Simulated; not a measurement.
# Au2Pb2I6, PBEsol: a self-consistent calculation at fixed positions

Program: an electronic-structure code (development build), plane waves with its own PAW datasets. The cell is a known structure type with other elements put in, at an estimated volume. It was generated, and needn't be a real material.

## Input

Lengths are in Å, energies in eV and positions fractional. Keys for the starting density, mixing and convergence are left out.

```yaml
crystal:
  lattice:
    - [3.289499, 3.869333, 5.758058]
    - [3.289499, -3.869333, 5.758058]
    - [8.512338, 0.0, 0.0]
  atoms:
    - { symbol: Au, position: [0.0, 0.0, 0.0] }
    - { symbol: Au, position: [0.5, 0.5, 0.5] }
    - { symbol: Pb, position: [0.7328, 0.7328, 0.7643] }
    - { symbol: Pb, position: [0.2672, 0.2672, 0.2357] }
    - { symbol: I, position: [0.27012, 0.80132, 0.18228] }
    - { symbol: I, position: [0.19868, 0.72988, 0.81772] }
    - { symbol: I, position: [0.72988, 0.19868, 0.81772] }
    - { symbol: I, position: [0.80132, 0.27012, 0.18228] }
    - { symbol: I, position: [0.71716, 0.71716, 0.35074] }
    - { symbol: I, position: [0.28284, 0.28284, 0.64926] }
kpoints:
  mp_grid: { grid: [3, 3, 3], shift: [0.0, 0.0, 0.0] }
magnetization:
  spin_polarized: false
scf:
  occupations: { method: fermi_dirac, width: 0.0104 }
  lower_state_search: "off"
hamiltonian:
  pseudopotentials: { kind: paw }
  xc: pbesol
basis:
  ecutwfc: 420
```

## Result

- Free energy: -94117.2833 eV per cell, -9411.7283 eV per atom (its zero depends on the PAW datasets)
- Energy extrapolated to zero smearing: -94117.2814 eV per cell
- Valence electrons: 168
- k-points at the start of the run: 10
- Spin: not polarised

Electrons near each atom are the smooth valence density's integral over a sphere (radii in Å: Au 1.40, Pb 1.40, I 1.40). The spheres may overlap, only waves up to 11 Å⁻¹ are summed, and the values aren't ionic charges.

| Atom | Electrons |
|---|---|
| Au 1 | 18.07 |
| Au 2 | 17.94 |
| Pb 3 | 11.69 |
| Pb 4 | 11.69 |
| I 5 | 15.09 |
| I 6 | 15.09 |
| I 7 | 15.09 |
| I 8 | 15.09 |
| I 9 | 15.11 |
| I 10 | 15.11 |

Long-wave Fourier components of the smooth valence density, as its integral over the cell times exp(-iG·r), in electrons:

| h k l | d, Å | Re | Im |
|---|---|---|---|
| 0 0 1 | 7.391 | 9.38 | 0.00 |
| 0 1 0 | 6.423 | -3.02 | 0.00 |
| 1 0 0 | 6.423 | -3.02 | 0.00 |
| 1 1 1 | 6.305 | 7.99 | 0.00 |
| 1 1 0 | 5.758 | 36.6 | 0.00 |
| 0 1 1 | 5.690 | 37.7 | 0.00 |
| 1 0 1 | 5.690 | 37.7 | 0.00 |
| 0 1 -1 | 4.295 | 34.6 | 0.00 |
| 1 0 -1 | 4.295 | 34.6 | 0.00 |
| 1 1 2 | 4.197 | 18.3 | 0.00 |
| 1 -1 0 | 3.869 | 22.8 | 0.00 |
| 1 2 1 | 3.838 | 20.1 | 0.00 |
| 2 1 1 | 3.838 | 20.1 | 0.00 |
| 1 1 -1 | 3.733 | 51.6 | 0.00 |

This state isn't known to be the ground state.
